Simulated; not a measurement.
# Bi2O4ClBrSr2, r2SCAN: a self-consistent calculation at fixed positions

Program: an electronic-structure code (development build), plane waves with its own PAW datasets. The cell is a crystal's, with a point defect. It was generated, and needn't be a real material.

## Input

Lengths are in Å, energies in eV and positions fractional. Keys for the starting density, mixing and convergence are left out.

```yaml
crystal:
  lattice:
    - [5.604847, 0.002276, 0.003332]
    - [2.799893, -6.223014, 0.002029]
    - [-0.003262, 0.000319, -5.479708]
  atoms:
    - { symbol: Bi, position: [0.066395, 0.838958, 0.772401] }
    - { symbol: Bi, position: [0.864299, 0.210876, 0.199646] }
    - { symbol: O, position: [0.243556, 0.008653, 0.003298] }
    - { symbol: O, position: [0.752654, 0.051421, 0.539725] }
    - { symbol: O, position: [0.70585, 0.011991, 0.010378] }
    - { symbol: O, position: [0.257989, 0.003121, 0.499574] }
    - { symbol: Cl, position: [0.787116, 0.48486, 0.738528] }
    - { symbol: Br, position: [0.257934, 0.498095, 0.245331] }
    - { symbol: Sr, position: [0.434412, 0.195721, 0.768903] }
    - { symbol: Sr, position: [0.661443, 0.764317, 0.211188] }
kpoints:
  mp_grid: { grid: [4, 3, 4], shift: [0.5, 0.0, 0.0] }
magnetization:
  spin_polarized: false
scf:
  occupations: { method: cold, width: 0.0623 }
  lower_state_search: "off"
hamiltonian:
  pseudopotentials: { kind: paw }
  xc: r2scan
total_charge: 2
basis:
  ecutwfc: 500
```

## Result

- Free energy: -38104.3148 eV per cell, -3810.4315 eV per atom (its zero depends on the PAW datasets)
- Energy extrapolated to zero smearing: -38104.3128 eV per cell
- Valence electrons: 86
- k-points at the start of the run: 24
- Spin: not polarised

Electrons near each atom are the smooth valence density's integral over a sphere (radii in Å: Bi 1.40, O 0.95, Cl 1.28, Br 1.40, Sr 1.40). The spheres may overlap, only waves up to 11 Å⁻¹ are summed, and the values aren't ionic charges.

| Atom | Electrons |
|---|---|
| Bi 1 | 12.57 |
| Bi 2 | 12.51 |
| O 3 | 5.58 |
| O 4 | 5.62 |
| O 5 | 5.81 |
| O 6 | 5.39 |
| Cl 7 | 6.12 |
| Br 8 | 6.01 |
| Sr 9 | 8.49 |
| Sr 10 | 8.12 |

Long-wave Fourier components of the smooth valence density, as its integral over the cell times exp(-iG·r), in electrons:

| h k l | d, Å | Re | Im |
|---|---|---|---|
| 0 1 0 | 6.224 | 23.7 | -4.47 |
| 0 0 1 | 5.480 | 7.92 | 1.93 |
| 1 0 0 | 5.112 | 6.94 | 7.23 |
| 1 1 0 | 5.109 | 7.78 | 2.53 |
| 0 1 -1 | 4.113 | 7.48 | -4.76 |
| 0 1 1 | 4.113 | -2.39 | 4.82 |
| 1 0 -1 | 3.740 | -7.60 | 0.45 |
| 1 1 -1 | 3.739 | 8.28 | -0.44 |
| 1 0 1 | 3.736 | 8.96 | 3.73 |
| 1 1 1 | 3.735 | -9.02 | 0.54 |
| 1 -1 0 | 3.336 | -3.14 | -4.37 |
| 1 2 0 | 3.334 | 3.67 | -0.12 |
| 0 2 0 | 3.112 | 4.63 | -2.11 |
| 1 -1 -1 | 2.850 | -24.7 | 0.70 |

This state isn't known to be the ground state.
